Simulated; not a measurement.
# Sc3F6, B3LYP: a self-consistent calculation at fixed positions

Program: an electronic-structure code (development build), plane waves with its own PAW datasets. The cell is a known structure type with other elements put in, at an estimated volume. It was generated, and needn't be a real material.

## Input

Lengths are in Å, energies in eV and positions fractional. Keys for the starting density, mixing and convergence are left out.

```yaml
crystal:
  lattice:
    - [5.332678, 0.0, 0.0]
    - [-2.666339, 4.618238, 0.0]
    - [0.0, 0.0, 5.898024]
  atoms:
    - { symbol: Sc, position: [0.47, 0.0, 0.3333] }
    - { symbol: Sc, position: [0.0, 0.47, 0.66663] }
    - { symbol: Sc, position: [0.53, 0.53, 0.99997] }
    - { symbol: F, position: [0.419, 0.269, 0.213] }
    - { symbol: F, position: [0.731, 0.15, 0.54633] }
    - { symbol: F, position: [0.85, 0.581, 0.87967] }
    - { symbol: F, position: [0.269, 0.419, 0.787] }
    - { symbol: F, position: [0.15, 0.731, 0.45367] }
    - { symbol: F, position: [0.581, 0.85, 0.12033] }
kpoints:
  mp_grid: { grid: [2, 2, 2], shift: [0, 0, 0] }
magnetization:
  spin_polarized: false
scf:
  occupations: { method: fermi_dirac, width: 0.0698 }
hamiltonian:
  pseudopotentials: { kind: paw }
  xc: b3lyp
basis:
  ecutwfc: 420
```

## Result

The hybrid ran on the mesh above. Its free energy and density were then corrected to a 4×4×3 mesh, by adding the change that a BLYP run showed between the two meshes.

- Free energy: -11291.4848 eV per cell, -1254.6094 eV per atom (its zero depends on the PAW datasets)
- Valence electrons: 75
- k-points at the start of the run: 4
- Spin: not polarised

Electrons near each atom are the smooth valence density's integral over a sphere (radii in Å: Sc 1.40, F 0.96). The spheres may overlap, only waves up to 11 Å⁻¹ are summed, and the values aren't ionic charges.

| Atom | Electrons |
|---|---|
| Sc 1 | 12.17 |
| Sc 2 | 12.17 |
| Sc 3 | 12.17 |
| F 4 | 6.97 |
| F 5 | 6.97 |
| F 6 | 6.97 |
| F 7 | 6.97 |
| F 8 | 6.97 |
| F 9 | 6.97 |

Long-wave Fourier components of the smooth valence density, as its integral over the cell times exp(-iG·r), in electrons:

| h k l | d, Å | Re | Im |
|---|---|---|---|
| 0 1 0 | 4.618 | -13.1 | 0.00 |
| 1 0 0 | 4.618 | -13.1 | 0.00 |
| 1 -1 0 | 4.618 | -13.1 | 0.00 |
| 0 1 1 | 3.636 | -9.75 | -16.9 |
| 0 1 -1 | 3.636 | -14.9 | 25.9 |
| 1 0 1 | 3.636 | -14.9 | 25.9 |
| 1 0 -1 | 3.636 | -9.75 | -16.9 |
| 1 -1 1 | 3.636 | 19.5 | 0.00 |
| 1 -1 -1 | 3.636 | 29.9 | 0.00 |
| 1 1 0 | 2.666 | -11.5 | 7.89 |
| 1 -2 0 | 2.666 | -11.5 | 7.89 |
| 2 -1 0 | 2.666 | -11.5 | -7.89 |
| 0 1 2 | 2.486 | -4.45 | 7.70 |
| 0 1 -2 | 2.486 | 6.11 | 10.6 |

This state isn't known to be the ground state.
